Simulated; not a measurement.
# NiF6Pt, r2SCAN: a self-consistent calculation at fixed positions

Program: an electronic-structure code (development build), plane waves with its own PAW datasets. The cell matches entry 1536617 of the Crystallography Open Database, at 1.007 times its volume per atom.

## Input

Lengths are in Å, energies in eV and positions fractional. Keys for the starting density, mixing and convergence are left out.

```yaml
crystal:
  lattice:
    - [2.47095341, 1.42660721, 4.5710132]
    - [-2.47095341, 1.42660721, 4.5710132]
    - [0.0, -2.85321441, 4.5710132]
  atoms:
    - { symbol: Ni, position: [0.5, 0.5, 0.5] }
    - { symbol: F, position: [0.242, 0.627, 0.882] }
    - { symbol: F, position: [0.882, 0.242, 0.627] }
    - { symbol: F, position: [0.627, 0.882, 0.242] }
    - { symbol: F, position: [0.758, 0.373, 0.118] }
    - { symbol: F, position: [0.118, 0.758, 0.373] }
    - { symbol: F, position: [0.373, 0.118, 0.758] }
    - { symbol: Pt, position: [0.0, 0.0, 0.0] }
kpoints:
  mp_grid: { grid: [5, 5, 5], shift: [0.5, 0.5, 0.5] }
magnetization:
  spin_polarized: true
scf:
  occupations: { method: gaussian, width: 0.2779 }
hamiltonian:
  pseudopotentials: { kind: paw }
  xc: r2scan
basis:
  ecutwfc: 500
```

## Result

- Free energy: -23237.6506 eV per cell, -2904.7063 eV per atom (its zero depends on the PAW datasets)
- Energy extrapolated to zero smearing: -23237.6506 eV per cell
- Valence electrons: 78
- k-points at the start of the run: 23
- Spin: collinear
- Total spin moment of the cell: about 2.0 μB

Electrons near each atom are the smooth valence density's integral over a sphere (radii in Å: Ni 1.38, F 0.96, Pt 1.40). The spheres may overlap, only waves up to 11 Å⁻¹ are summed, and the values aren't ionic charges. The spin moments are the program's own, from other spheres that don't overlap.

| Atom | Electrons | Spin moment, μB |
|---|---|---|
| Ni 1 | 17.78 | 1.69 |
| F 2 | 6.79 | 0.03 |
| F 3 | 6.79 | 0.03 |
| F 4 | 6.79 | 0.03 |
| F 5 | 6.79 | 0.03 |
| F 6 | 6.79 | 0.03 |
| F 7 | 6.79 | 0.03 |
| Pt 8 | 17.87 | 0.04 |

Long-wave Fourier components of the smooth valence density, as its integral over the cell times exp(-iG·r), in electrons:

| h k l | d, Å | Re | Im |
|---|---|---|---|
| 1 1 1 | 4.571 | -1.34 | 0.00 |
| 1 0 0 | 4.085 | -0.78 | 0.00 |
| 0 0 1 | 4.085 | -0.78 | 0.00 |
| 0 1 0 | 4.085 | -0.78 | 0.00 |
| 1 0 1 | 3.631 | 31.2 | 0.00 |
| 0 1 1 | 3.631 | 31.2 | 0.00 |
| 1 1 0 | 3.631 | 31.2 | 0.00 |
| 1 1 2 | 2.676 | 18.1 | 0.00 |
| 2 1 1 | 2.676 | 18.1 | 0.00 |
| 1 2 1 | 2.676 | 18.1 | 0.00 |
| 1 -1 0 | 2.471 | 7.15 | 0.00 |
| 0 1 -1 | 2.471 | 7.15 | 0.00 |
| 1 0 -1 | 2.471 | 7.15 | 0.00 |
| 2 1 2 | 2.309 | -4.41 | 0.00 |

This state isn't known to be the ground state.
